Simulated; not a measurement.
# Fe4Ce2TlClO4, PBE: a self-consistent calculation at fixed positions

Program: an electronic-structure code (development build), plane waves with its own PAW datasets. The cell is a stack of two films. It was generated, and needn't be a real material.

## Input

Lengths are in Å, energies in eV and positions fractional. Keys for the starting density, mixing and convergence are left out.

```yaml
crystal:
  lattice:
    - [5.308147, 0.004687, 0.005801]
    - [2.658133, 4.599579, 0.005235]
    - [0.010057, 0.004672, 9.217741]
  atoms:
    - { symbol: Fe, position: [0.046764, 0.446354, 0.079571] }
    - { symbol: Fe, position: [0.217067, 0.614914, 0.305982] }
    - { symbol: Fe, position: [0.06121, 0.931375, 0.083374] }
    - { symbol: Fe, position: [0.558495, 0.438241, 0.085748] }
    - { symbol: Ce, position: [0.550471, 0.936033, 0.24758] }
    - { symbol: Ce, position: [0.8838, 0.284761, 0.357668] }
    - { symbol: Tl, position: [0.133523, 0.932051, 0.584717] }
    - { symbol: Cl, position: [0.800715, 0.600582, 0.828688] }
    - { symbol: O, position: [0.975074, 0.769722, 0.896753] }
    - { symbol: O, position: [0.961085, 0.257344, 0.891693] }
    - { symbol: O, position: [0.455028, 0.765947, 0.893378] }
    - { symbol: O, position: [0.808725, 0.595524, 0.638505] }
kpoints:
  mp_grid: { grid: [4, 4, 2], shift: [0.5, 0.5, 0.0] }
magnetization:
  spin_polarized: false
scf:
  occupations: { method: fermi_dirac, width: 0.0733 }
  lower_state_search: "off"
hamiltonian:
  pseudopotentials: { kind: paw }
  xc: pbe
basis:
  ecutwfc: 420
```

## Result

- Free energy: -45849.5059 eV per cell, -3820.7922 eV per atom (its zero depends on the PAW datasets)
- Energy extrapolated to zero smearing: -45849.2969 eV per cell
- Valence electrons: 132
- k-points at the start of the run: 16
- Spin: not polarised

Electrons near each atom are the smooth valence density's integral over a sphere (radii in Å: Fe 1.40, Ce 1.40, Tl 1.40, Cl 1.28, O 0.95). The spheres may overlap, only waves up to 11 Å⁻¹ are summed, and the values aren't ionic charges.

| Atom | Electrons |
|---|---|
| Fe 1 | 15.63 |
| Fe 2 | 15.55 |
| Fe 3 | 15.61 |
| Fe 4 | 15.48 |
| Ce 5 | 9.46 |
| Ce 6 | 9.55 |
| Tl 7 | 11.25 |
| Cl 8 | 7.46 |
| O 9 | 5.61 |
| O 10 | 5.61 |
| O 11 | 5.56 |
| O 12 | 5.52 |

Long-wave Fourier components of the smooth valence density, as its integral over the cell times exp(-iG·r), in electrons:

| h k l | d, Å | Re | Im |
|---|---|---|---|
| 0 0 1 | 9.218 | 30.8 | -29.5 |
| 0 0 2 | 4.609 | 5.20 | -13.6 |
| 1 1 0 | 4.601 | 18.8 | -9.83 |
| 0 1 0 | 4.597 | -16.6 | 15.6 |
| 1 0 0 | 4.593 | 29.4 | -7.11 |
| 1 1 1 | 4.120 | 17.1 | -10.1 |
| 0 1 1 | 4.116 | -17.5 | 6.86 |
| 1 0 1 | 4.114 | -7.66 | 6.06 |
| 1 1 -1 | 4.112 | -13.2 | 10.3 |
| 0 1 -1 | 4.112 | -6.11 | -10.6 |
| 1 0 -1 | 4.109 | 17.6 | 0.36 |
| 1 1 2 | 3.260 | 9.80 | -14.3 |
| 0 1 2 | 3.256 | -1.72 | -8.23 |
| 1 0 2 | 3.256 | 8.72 | -5.27 |

This state isn't known to be the ground state.
